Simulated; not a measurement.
# NaScTe2, r2SCAN0: a self-consistent calculation at fixed positions

Program: an electronic-structure code (development build), plane waves with its own PAW datasets. The cell is strained, with displaced atoms. It was generated, and needn't be a real material.

## Input

Lengths are in Å, energies in eV and positions fractional. Keys for the starting density, mixing and convergence are left out.

```yaml
crystal:
  lattice:
    - [4.284852, -0.024876, 0.034253]
    - [-2.16397, 3.818617, -0.063309]
    - [-2.088663, 1.186281, 7.747546]
  atoms:
    - { symbol: Na, position: [0.960293, 0.9483, 0.039095] }
    - { symbol: Sc, position: [0.483065, 0.426006, 0.512046] }
    - { symbol: Te, position: [0.282998, 0.839462, 0.67724] }
    - { symbol: Te, position: [0.77805, 0.254685, 0.264371] }
kpoints:
  mp_grid: { grid: [3, 3, 2], shift: [0, 0, 0] }
magnetization:
  spin_polarized: false
scf:
  occupations: { method: fermi_dirac }
hamiltonian:
  pseudopotentials: { kind: paw }
  xc: r2scan0
basis:
  ecutwfc: 500
```

## Result

The hybrid ran on the mesh above. Its free energy and density were then corrected to a 5×5×3 mesh, by adding the change that an r2SCAN run showed between the two meshes.

- Free energy: -17622.6604 eV per cell, -4405.6651 eV per atom (its zero depends on the PAW datasets)
- Valence electrons: 52
- k-points at the start of the run: 10
- Spin: not polarised

Electrons near each atom are the smooth valence density's integral over a sphere (radii in Å: Na 1.40, Sc 1.40, Te 1.40). The spheres may overlap, only waves up to 11 Å⁻¹ are summed, and the values aren't ionic charges.

| Atom | Electrons |
|---|---|
| Na 1 | 8.21 |
| Sc 2 | 9.43 |
| Te 3 | 14.36 |
| Te 4 | 14.22 |

Long-wave Fourier components of the smooth valence density, as its integral over the cell times exp(-iG·r), in electrons:

| h k l | d, Å | Re | Im |
|---|---|---|---|
| 0 0 1 | 7.778 | -9.43 | -2.84 |
| 0 0 2 | 3.889 | -4.59 | -11.6 |
| 0 1 0 | 3.770 | 6.00 | -2.73 |
| 1 -1 -1 | 3.689 | 0.60 | 3.21 |
| 1 0 0 | 3.670 | -0.59 | 1.04 |
| 1 -1 0 | 3.598 | -7.35 | -5.27 |
| 0 1 1 | 3.592 | -8.07 | 5.77 |
| 1 0 -1 | 3.539 | -6.13 | 12.3 |
| 0 1 -1 | 3.223 | 26.5 | -0.85 |
| 1 0 1 | 3.136 | 32.1 | 0.09 |
| 1 -1 -2 | 3.119 | 30.4 | -3.46 |
| 1 -1 1 | 2.961 | 9.68 | 3.16 |
| 0 1 2 | 2.915 | 5.82 | -2.72 |
| 1 0 -2 | 2.904 | 7.28 | -2.31 |

This state isn't known to be the ground state.
